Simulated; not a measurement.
# Rh2YSi2, LDA +U with spin-orbit coupling: a self-consistent calculation at fixed positions

Program: an electronic-structure code (development build), plane waves with its own PAW datasets. The cell is strained, with displaced atoms. It was generated, and needn't be a real material.

## Input

Lengths are in Å, energies in eV and positions fractional. Keys for the starting density, mixing and convergence are left out.

```yaml
crystal:
  lattice:
    - [-0.036133, 4.062787, -0.178364]
    - [4.11452, -0.036133, -0.05609]
    - [2.108208, 2.232791, -5.077668]
  atoms:
    - { symbol: Rh, position: [0.773828, 0.243518, 0.495965], spin: 1, spin_axis: [0.35527, 0.37627, -0.85569] }
    - { symbol: Rh, position: [0.211677, 0.739697, 0.519629], spin: 1, spin_axis: [0.35527, 0.37627, -0.85569] }
    - { symbol: "Y", position: [0.995503, 0.971133, 0.012801] }
    - { symbol: Si, position: [0.380904, 0.375963, 0.266643] }
    - { symbol: Si, position: [0.636023, 0.612175, 0.75496] }
kpoints:
  mp_grid: { grid: [5, 5, 4], shift: [0.5, 0.0, 0.0] }
magnetization:
  noncollinear: true
  spin_orbit: true
scf:
  occupations: { method: cold, width: 0.2845 }
hamiltonian:
  pseudopotentials: { kind: paw_fr }
  xc: lda
  hubbard:
    projectors: all-electron-ortho-atomic
    sites: [{ species: Rh, l: d, u_eff: 1.36 }]
basis:
  ecutwfc: 420
```

## Result

- Free energy: -17527.5348 eV per cell, -3505.5070 eV per atom (its zero depends on the PAW datasets)
- Energy extrapolated to zero smearing: -17527.5276 eV per cell
- Valence electrons: 53
- k-points at the start of the run: 100
- Spin: spinor wavefunctions, with every site's spin moment under 0.01 μB

Electrons near each atom are the smooth valence density's integral over a sphere (radii in Å: Rh 1.40, Y 1.40, Si 1.40). The spheres may overlap, only waves up to 11 Å⁻¹ are summed, and the values aren't ionic charges.

| Atom | Electrons |
|---|---|
| Rh 1 | 16.68 |
| Rh 2 | 16.73 |
| Y 3 | 8.86 |
| Si 4 | 3.96 |
| Si 5 | 4.05 |

Eigenvalues of the Hubbard occupation matrices (spin and orbital together):

- Rh 1 4d: 0.77 0.77 0.84 0.84 0.86 0.86 0.87 0.88 0.89 0.89
- Rh 2 4d: 0.77 0.77 0.83 0.83 0.86 0.86 0.88 0.88 0.89 0.89

Long-wave Fourier components of the smooth valence density, as its integral over the cell times exp(-iG·r), in electrons:

| h k l | d, Å | Re | Im |
|---|---|---|---|
| 0 0 1 | 4.944 | -20.5 | 0.75 |
| 1 0 1 | 3.870 | 1.04 | -0.02 |
| 0 1 1 | 3.837 | 2.66 | 0.76 |
| 0 1 0 | 3.759 | 3.51 | 1.09 |
| 1 0 0 | 3.637 | 8.88 | 0.53 |
| 1 -1 0 | 2.914 | -13.7 | -0.82 |
| 1 1 1 | 2.858 | -13.7 | -0.56 |
| 1 0 2 | 2.675 | 6.48 | -0.86 |
| 0 1 2 | 2.609 | 8.02 | -0.12 |
| 1 1 2 | 2.568 | 22.6 | 0.24 |
| 1 -1 1 | 2.560 | 22.4 | -2.01 |
| 0 1 -1 | 2.537 | 6.46 | 1.33 |
| 0 0 2 | 2.472 | 20.3 | -2.22 |
| 1 -1 -1 | 2.465 | 20.9 | 0.45 |

This state isn't known to be the ground state.
